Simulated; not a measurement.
# InLi2Au, r2SCAN: a self-consistent calculation at fixed positions

Program: an electronic-structure code (development build), plane waves with its own PAW datasets. The cell matches entry 1510190 of the Crystallography Open Database, at 0.974 times its volume per atom.

## Input

Lengths are in Å, energies in eV and positions fractional. Keys for the starting density, mixing and convergence are left out.

```yaml
crystal:
  lattice:
    - [0.0, 3.205211, 3.205211]
    - [3.205211, 0.0, 3.205211]
    - [3.205211, 3.205211, 0.0]
  atoms:
    - { symbol: In, position: [0.0, 0.0, 0.0] }
    - { symbol: Li, position: [0.25, 0.25, 0.25] }
    - { symbol: Au, position: [0.75, 0.75, 0.75] }
    - { symbol: Li, position: [0.5, 0.5, 0.5] }
kpoints:
  mp_grid: { grid: [5, 5, 5], shift: [0.0, 0.0, 0.0] }
magnetization:
  spin_polarized: false
scf:
  occupations: { method: fermi_dirac }
  lower_state_search: "off"
hamiltonian:
  pseudopotentials: { kind: paw }
  xc: r2scan
basis:
  ecutwfc: 500
```

## Result

- Free energy: -19187.6453 eV per cell, -4796.9113 eV per atom (its zero depends on the PAW datasets)
- Energy extrapolated to zero smearing: -19187.6170 eV per cell
- Valence electrons: 38
- k-points at the start of the run: 10
- Spin: not polarised

Electrons near each atom are the smooth valence density's integral over a sphere (radii in Å: In 1.40, Li 1.40, Au 1.40). The spheres may overlap, only waves up to 11 Å⁻¹ are summed, and the values aren't ionic charges.

| Atom | Electrons |
|---|---|
| In 1 | 11.60 |
| Li 2 | 2.75 |
| Au 3 | 17.95 |
| Li 4 | 2.78 |

Long-wave Fourier components of the smooth valence density, as its integral over the cell times exp(-iG·r), in electrons:

| h k l | d, Å | Re | Im |
|---|---|---|---|
| 0 0 1 | 3.701 | 6.80 | 11.7 |
| 0 1 0 | 3.701 | 6.80 | 11.7 |
| 1 0 0 | 3.701 | 6.80 | 11.7 |
| 1 1 1 | 3.701 | 6.80 | -11.7 |
| 0 1 1 | 3.205 | -4.38 | 0.00 |
| 1 0 1 | 3.205 | -4.38 | 0.00 |
| 1 1 0 | 3.205 | -4.38 | 0.00 |
| 0 1 -1 | 2.266 | 17.2 | 0.00 |
| 1 0 -1 | 2.266 | 17.2 | 0.00 |
| 1 1 2 | 2.266 | 17.2 | 0.00 |
| 1 -1 0 | 2.266 | 17.2 | 0.00 |
| 1 2 1 | 2.266 | 17.2 | 0.00 |
| 2 1 1 | 2.266 | 17.2 | 0.00 |
| 0 1 2 | 1.933 | 3.04 | -5.13 |

This state isn't known to be the ground state.
